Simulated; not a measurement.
# Hg2Nd2Cs2Se6Cl, r2SCAN: a self-consistent calculation at fixed positions

Program: an electronic-structure code (development build), plane waves with its own PAW datasets. The cell is a crystal's, with a point defect. It was generated, and needn't be a real material.

## Input

Lengths are in Å, energies in eV and positions fractional. Keys for the starting density, mixing and convergence are left out.

```yaml
crystal:
  lattice:
    - [4.284043, 0.018149, -0.024617]
    - [2.108882, -8.055797, 0.007382]
    - [0.063809, 0.027951, -11.269521]
  atoms:
    - { symbol: Hg, position: [0.458054, 0.085103, 0.749808] }
    - { symbol: Hg, position: [0.53281, 0.916449, 0.245973] }
    - { symbol: Nd, position: [0.009487, 0.005454, 0.00067] }
    - { symbol: Nd, position: [0.987877, 0.003149, 0.50136] }
    - { symbol: Cs, position: [0.745603, 0.509715, 0.748201] }
    - { symbol: Cs, position: [0.251312, 0.490825, 0.248299] }
    - { symbol: Se, position: [0.370984, 0.248102, 0.951646] }
    - { symbol: Se, position: [0.609903, 0.752909, 0.454535] }
    - { symbol: Se, position: [0.631242, 0.750639, 0.049175] }
    - { symbol: Se, position: [0.375156, 0.252313, 0.550025] }
    - { symbol: Se, position: [0.067825, 0.876476, 0.752225] }
    - { symbol: Se, position: [0.942564, 0.129576, 0.247244] }
    - { symbol: Cl, position: [0.846172, 0.408192, 0.013119] }
kpoints:
  mp_grid: { grid: [4, 3, 2], shift: [0.0, 0.0, 0.5] }
magnetization:
  spin_polarized: false
scf:
  occupations: { method: gaussian, width: 0.2717 }
  lower_state_search: standard
hamiltonian:
  pseudopotentials: { kind: paw }
  xc: r2scan
total_charge: -1
basis:
  ecutwfc: 500
```

## Result

- Free energy: -87672.0629 eV per cell, -6744.0048 eV per atom (its zero depends on the PAW datasets)
- Energy extrapolated to zero smearing: -87671.6548 eV per cell
- Valence electrons: 190
- k-points at the start of the run: 12
- Spin: not polarised

Electrons near each atom are the smooth valence density's integral over a sphere (radii in Å: Hg 1.40, Nd 1.40, Cs 1.40, Se 1.40, Cl 1.28). The spheres may overlap, only waves up to 11 Å⁻¹ are summed, and the values aren't ionic charges.

| Atom | Electrons |
|---|---|
| Hg 1 | 18.70 |
| Hg 2 | 18.66 |
| Nd 3 | 11.51 |
| Nd 4 | 11.48 |
| Cs 5 | 6.73 |
| Cs 6 | 6.72 |
| Se 7 | 15.19 |
| Se 8 | 15.08 |
| Se 9 | 15.10 |
| Se 10 | 15.11 |
| Se 11 | 15.13 |
| Se 12 | 15.12 |
| Cl 13 | 6.35 |

Long-wave Fourier components of the smooth valence density, as its integral over the cell times exp(-iG·r), in electrons:

| h k l | d, Å | Re | Im |
|---|---|---|---|
| 0 0 1 | 11.269 | 7.56 | -0.14 |
| 0 1 0 | 8.065 | 57.7 | -4.68 |
| 0 1 -1 | 6.573 | -17.8 | -4.16 |
| 0 1 1 | 6.543 | 9.38 | -2.72 |
| 0 0 2 | 5.634 | -1.15 | -3.33 |
| 0 1 -2 | 4.629 | -20.2 | -2.78 |
| 0 1 2 | 4.608 | -21.0 | -2.19 |
| 1 0 0 | 4.149 | -22.4 | 1.84 |
| 1 1 0 | 4.132 | -24.7 | -7.68 |
| 0 2 0 | 4.032 | -8.09 | 3.92 |
| 1 0 1 | 3.909 | 22.6 | 3.16 |
| 1 1 1 | 3.891 | -22.1 | -5.32 |
| 1 0 -1 | 3.878 | -14.4 | 4.00 |
| 1 1 -1 | 3.867 | 19.0 | -5.44 |

This state isn't known to be the ground state.
